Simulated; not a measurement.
# Cu4Sb3SiS8, PBE: a self-consistent calculation at fixed positions

Program: an electronic-structure code (development build), plane waves with its own PAW datasets. The cell is a crystal's, with a point defect. It was generated, and needn't be a real material.

## Input

Lengths are in Å, energies in eV and positions fractional. Keys for the starting density, mixing and convergence are left out.

```yaml
crystal:
  lattice:
    - [5.795581, -0.003476, -0.002926]
    - [-0.002194, 3.659678, 0.004911]
    - [-0.007051, 0.018756, 13.971193]
  atoms:
    - { symbol: Cu, position: [0.714589, 0.735423, 0.182758] }
    - { symbol: Cu, position: [0.720006, 0.267787, 0.675285] }
    - { symbol: Cu, position: [0.252727, 0.762773, 0.337227] }
    - { symbol: Cu, position: [0.269088, 0.176953, 0.824772] }
    - { symbol: Sb, position: [0.220423, 0.253692, 0.05636] }
    - { symbol: Sb, position: [0.322248, 0.813736, 0.562962] }
    - { symbol: Si, position: [0.708834, 0.262195, 0.460086] }
    - { symbol: Sb, position: [0.767541, 0.661749, 0.9304] }
    - { symbol: S, position: [0.627303, 0.235453, 0.104179] }
    - { symbol: S, position: [0.907362, 0.771709, 0.589385] }
    - { symbol: S, position: [0.081955, 0.280341, 0.407115] }
    - { symbol: S, position: [0.422233, 0.830058, 0.89255] }
    - { symbol: S, position: [0.129606, 0.713469, 0.156376] }
    - { symbol: S, position: [0.361018, 0.266723, 0.671312] }
    - { symbol: S, position: [0.627222, 0.729427, 0.32272] }
    - { symbol: S, position: [0.911386, 0.24146, 0.803758] }
kpoints:
  mp_grid: { grid: [3, 5, 2], shift: [0.5, 0.5, 0.5] }
magnetization:
  spin_polarized: false
scf:
  occupations: { method: fermi_dirac }
  lower_state_search: "off"
hamiltonian:
  pseudopotentials: { kind: paw }
  xc: pbe
total_charge: -2
basis:
  ecutwfc: 420
```

## Result

- Free energy: -53784.0353 eV per cell, -3361.5022 eV per atom (its zero depends on the PAW datasets)
- Energy extrapolated to zero smearing: -53783.9621 eV per cell
- Valence electrons: 175
- k-points at the start of the run: 15
- Spin: not polarised

Electrons near each atom are the smooth valence density's integral over a sphere (radii in Å: Cu 1.40, Sb 1.40, Si 1.40, S 1.32). The spheres may overlap, only waves up to 11 Å⁻¹ are summed, and the values aren't ionic charges.

| Atom | Electrons |
|---|---|
| Cu 1 | 19.27 |
| Cu 2 | 19.14 |
| Cu 3 | 18.82 |
| Cu 4 | 19.63 |
| Sb 5 | 13.36 |
| Sb 6 | 13.31 |
| Si 7 | 3.09 |
| Sb 8 | 13.35 |
| S 9 | 5.60 |
| S 10 | 5.47 |
| S 11 | 5.50 |
| S 12 | 6.30 |
| S 13 | 5.62 |
| S 14 | 5.87 |
| S 15 | 5.65 |
| S 16 | 5.72 |

Long-wave Fourier components of the smooth valence density, as its integral over the cell times exp(-iG·r), in electrons:

| h k l | d, Å | Re | Im |
|---|---|---|---|
| 0 0 1 | 13.971 | 6.85 | 6.60 |
| 0 0 2 | 6.986 | -15.9 | -5.32 |
| 1 0 0 | 5.796 | -10.5 | -8.69 |
| 1 0 -1 | 5.355 | 3.54 | 10.2 |
| 1 0 1 | 5.351 | -0.37 | 5.37 |
| 0 0 3 | 4.657 | 1.81 | 5.98 |
| 1 0 -2 | 4.463 | -24.1 | -15.0 |
| 1 0 2 | 4.458 | 33.7 | -4.62 |
| 0 1 0 | 3.660 | 3.70 | 7.39 |
| 1 0 -3 | 3.632 | 13.8 | 8.37 |
| 1 0 3 | 3.628 | -15.6 | -6.78 |
| 0 1 1 | 3.543 | 42.9 | -2.80 |
| 0 1 -1 | 3.538 | -51.0 | -15.9 |
| 0 0 4 | 3.493 | -33.5 | -7.39 |

This state isn't known to be the ground state.
